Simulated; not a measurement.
# Tm2Zn6Ge3, a composed functional: a self-consistent calculation at fixed positions

Program: an electronic-structure code (development build), plane waves with its own PAW datasets. The cell is a known structure type with other elements put in, then strained and with its atoms displaced. It was generated, and needn't be a real material.

## Input

Lengths are in Å, energies in eV and positions fractional. Keys for the starting density, mixing and convergence are left out.

```yaml
crystal:
  lattice:
    - [3.62058, 6.267006, -0.102726]
    - [-3.606811, 6.259056, -0.07329]
    - [-0.015619, -0.053924, 3.898488]
  atoms:
    - { symbol: Tm, position: [0.358909, 0.331576, 0.990147] }
    - { symbol: Tm, position: [0.678413, 0.630132, 0.010121] }
    - { symbol: Zn, position: [0.658253, 0.289162, 0.463857] }
    - { symbol: Zn, position: [0.266401, 0.007012, 0.536054] }
    - { symbol: Zn, position: [0.022203, 0.733114, 0.508928] }
    - { symbol: Ge, position: [0.375805, 0.587407, 0.497234] }
    - { symbol: Ge, position: [0.628023, 0.998643, 0.497042] }
    - { symbol: Ge, position: [0.998998, 0.354584, 0.492184] }
    - { symbol: Zn, position: [0.172567, 0.803934, 0.013579] }
    - { symbol: Zn, position: [0.801446, 0.995497, 0.0126] }
    - { symbol: Zn, position: [0.997575, 0.201039, 0.00973] }
kpoints:
  mp_grid: { grid: [3, 3, 5], shift: [0.0, 0.5, 0.0] }
magnetization:
  spin_polarized: false
scf:
  occupations: { method: fermi_dirac }
  lower_state_search: "off"
hamiltonian:
  pseudopotentials: { kind: paw }
  xc: { exchange: { pbe: 0.35, slater: 0.65 }, correlation: vwn5 }
basis:
  ecutwfc: 420
```

## Result

- Free energy: -58053.9135 eV per cell, -5277.6285 eV per atom (its zero depends on the PAW datasets)
- Energy extrapolated to zero smearing: -58053.5518 eV per cell
- Valence electrons: 160
- k-points at the start of the run: 23
- Spin: not polarised

Electrons near each atom are the smooth valence density's integral over a sphere (radii in Å: Tm 1.40, Zn 1.40, Ge 1.40). The spheres may overlap, only waves up to 11 Å⁻¹ are summed, and the values aren't ionic charges.

| Atom | Electrons |
|---|---|
| Tm 1 | 21.12 |
| Tm 2 | 20.98 |
| Zn 3 | 11.99 |
| Zn 4 | 11.51 |
| Zn 5 | 11.71 |
| Ge 6 | 13.75 |
| Ge 7 | 13.49 |
| Ge 8 | 13.49 |
| Zn 9 | 11.83 |
| Zn 10 | 11.92 |
| Zn 11 | 11.94 |

Long-wave Fourier components of the smooth valence density, as its integral over the cell times exp(-iG·r), in electrons:

| h k l | d, Å | Re | Im |
|---|---|---|---|
| 1 0 0 | 6.265 | -4.00 | 0.54 |
| 1 1 0 | 6.261 | 7.32 | 7.20 |
| 0 1 0 | 6.254 | -5.28 | -6.30 |
| 0 0 1 | 3.897 | 3.14 | -2.61 |
| 2 1 0 | 3.618 | 7.80 | -26.1 |
| 1 -1 0 | 3.614 | 12.8 | 4.18 |
| 1 2 0 | 3.611 | -0.71 | 19.0 |
| 1 1 -1 | 3.351 | -1.83 | -0.27 |
| 1 0 -1 | 3.341 | -6.43 | 5.38 |
| 0 1 -1 | 3.318 | -5.06 | -1.39 |
| 0 1 1 | 3.297 | -6.57 | 2.22 |
| 1 0 1 | 3.279 | 4.64 | 4.98 |
| 1 1 1 | 3.268 | -1.36 | -6.30 |
| 2 0 0 | 3.132 | -10.3 | -6.83 |

This state isn't known to be the ground state.
